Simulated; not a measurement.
# Cu2Ag2Se2, a composed functional: a self-consistent calculation at fixed positions

Program: an electronic-structure code (development build), plane waves with its own PAW datasets. The cell is strained, with displaced atoms. It was generated, and needn't be a real material.

## Input

Lengths are in Å, energies in eV and positions fractional. Keys for the starting density, mixing and convergence are left out.

```yaml
crystal:
  lattice:
    - [4.171173, -0.057785, 0.123243]
    - [-0.057292, 4.025984, 0.035486]
    - [0.189443, 0.055016, 6.337924]
  atoms:
    - { symbol: Cu, position: [0.238889, 0.744195, 0.105791] }
    - { symbol: Cu, position: [0.743029, 0.254824, 0.888944] }
    - { symbol: Ag, position: [0.248345, 0.250825, 0.443732] }
    - { symbol: Ag, position: [0.737312, 0.756252, 0.549491] }
    - { symbol: Se, position: [0.253311, 0.271068, 0.870679] }
    - { symbol: Se, position: [0.765119, 0.761734, 0.133448] }
kpoints:
  mp_grid: { grid: [4, 5, 3], shift: [0.0, 0.0, 0.5] }
magnetization:
  spin_polarized: false
scf:
  occupations: { method: gaussian, width: 0.1 }
  lower_state_search: "off"
hamiltonian:
  pseudopotentials: { kind: paw }
  xc: { exchange: slater, correlation: lyp }
basis:
  ecutwfc: 420
```

## Result

- Free energy: -38539.1008 eV per cell, -6423.1835 eV per atom (its zero depends on the PAW datasets)
- Energy extrapolated to zero smearing: -38539.0921 eV per cell
- Valence electrons: 108
- k-points at the start of the run: 31
- Spin: not polarised

Electrons near each atom are the smooth valence density's integral over a sphere (radii in Å: Cu 1.40, Ag 1.40, Se 1.40). The spheres may overlap, only waves up to 11 Å⁻¹ are summed, and the values aren't ionic charges.

| Atom | Electrons |
|---|---|
| Cu 1 | 19.32 |
| Cu 2 | 19.24 |
| Ag 3 | 17.88 |
| Ag 4 | 17.92 |
| Se 5 | 15.57 |
| Se 6 | 15.62 |

Long-wave Fourier components of the smooth valence density, as the integral over the cell of the density times exp(-iG·r), in electrons:

| h k l | d, Å | Re | Im |
|---|---|---|---|
| 0 0 1 | 6.329 | 14.7 | -0.49 |
| 1 0 0 | 4.164 | 0.34 | -0.08 |
| 0 1 0 | 4.024 | -1.31 | 0.05 |
| 1 0 1 | 3.578 | -9.25 | -3.27 |
| 0 1 1 | 3.425 | 25.8 | -1.57 |
| 1 0 -1 | 3.387 | 12.7 | 1.78 |
| 0 1 -1 | 3.367 | -29.0 | 1.48 |
| 0 0 2 | 3.164 | 24.9 | 1.12 |
| 1 -1 0 | 2.937 | 17.2 | 1.06 |
| 1 1 0 | 2.853 | -16.6 | 4.55 |
| 1 -1 1 | 2.693 | -30.5 | -3.06 |
| 1 1 1 | 2.655 | 30.4 | 5.00 |
| 1 -1 -1 | 2.635 | -28.1 | -0.94 |
| 1 0 2 | 2.595 | 6.28 | -2.89 |

This state isn't known to be the ground state.
